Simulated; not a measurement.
# CaSnB2O6, PBE: a self-consistent calculation at fixed positions

Program: an electronic-structure code (development build), plane waves with its own PAW datasets. The cell matches entry 9009324 of the Crystallography Open Database, at 0.994 times its volume per atom.

## Input

Lengths are in Å, energies in eV and positions fractional. Keys for the starting density, mixing and convergence are left out.

```yaml
crystal:
  lattice:
    - [2.424345, 4.199087, 0.0]
    - [-2.424345, 4.199087, 0.0]
    - [-2.424345, 1.399692, 5.349728]
  atoms:
    - { symbol: Ca, position: [0.0, 0.0, 0.0] }
    - { symbol: Sn, position: [0.5, 1.0, 0.5] }
    - { symbol: B, position: [0.2395, 0.521, 0.7185] }
    - { symbol: B, position: [0.7605, 0.479, 0.2815] }
    - { symbol: O, position: [0.508, 0.219, 0.7251] }
    - { symbol: O, position: [0.273, 0.7829, 0.7251] }
    - { symbol: O, position: [0.9441, 0.5479, 0.7251] }
    - { symbol: O, position: [0.492, 0.781, 0.2749] }
    - { symbol: O, position: [0.727, 0.2171, 0.2749] }
    - { symbol: O, position: [0.0559, 0.4521, 0.2749] }
kpoints:
  mp_grid: { grid: [5, 5, 4], shift: [0.0, 0.0, 0.5] }
magnetization:
  spin_polarized: false
scf:
  occupations: { method: fermi_dirac }
  lower_state_search: "off"
hamiltonian:
  pseudopotentials: { kind: paw }
  xc: pbe
basis:
  ecutwfc: 420
```

## Result

- Free energy: -11566.6181 eV per cell, -1156.6618 eV per atom (its zero depends on the PAW datasets)
- Energy extrapolated to zero smearing: -11566.6181 eV per cell
- Valence electrons: 66
- k-points at the start of the run: 50
- Spin: not polarised

Electrons near each atom are the smooth valence density's integral over a sphere (radii in Å: Ca 1.40, Sn 1.40, B 1.15, O 0.95). The spheres may overlap, only waves up to 11 Å⁻¹ are summed, and the values aren't ionic charges.

| Atom | Electrons |
|---|---|
| Ca 1 | 8.53 |
| Sn 2 | 12.78 |
| B 3 | 5.37 |
| B 4 | 5.37 |
| O 5 | 5.92 |
| O 6 | 5.92 |
| O 7 | 5.92 |
| O 8 | 5.92 |
| O 9 | 5.92 |
| O 10 | 5.92 |

Long-wave Fourier components of the smooth valence density, as its integral over the cell times exp(-iG·r), in electrons:

| h k l | d, Å | Re | Im |
|---|---|---|---|
| 0 0 1 | 5.350 | -9.35 | 0.00 |
| 1 1 0 | 4.062 | -4.79 | 0.00 |
| 0 1 1 | 4.062 | -4.79 | 0.00 |
| 1 0 0 | 4.062 | -4.79 | 0.00 |
| 1 1 1 | 3.720 | 7.26 | 0.00 |
| 0 1 0 | 3.720 | 7.26 | 0.00 |
| 1 0 -1 | 3.720 | 7.26 | 0.00 |
| 0 1 2 | 2.901 | 20.9 | 0.00 |
| 1 1 -1 | 2.901 | 20.9 | 0.00 |
| 1 0 1 | 2.901 | 20.9 | 0.00 |
| 0 0 2 | 2.675 | -13.4 | 0.00 |
| 0 1 -1 | 2.550 | 1.49 | 0.00 |
| 1 0 -2 | 2.550 | 1.49 | 0.00 |
| 1 1 2 | 2.550 | 1.49 | 0.00 |

This state isn't known to be the ground state.
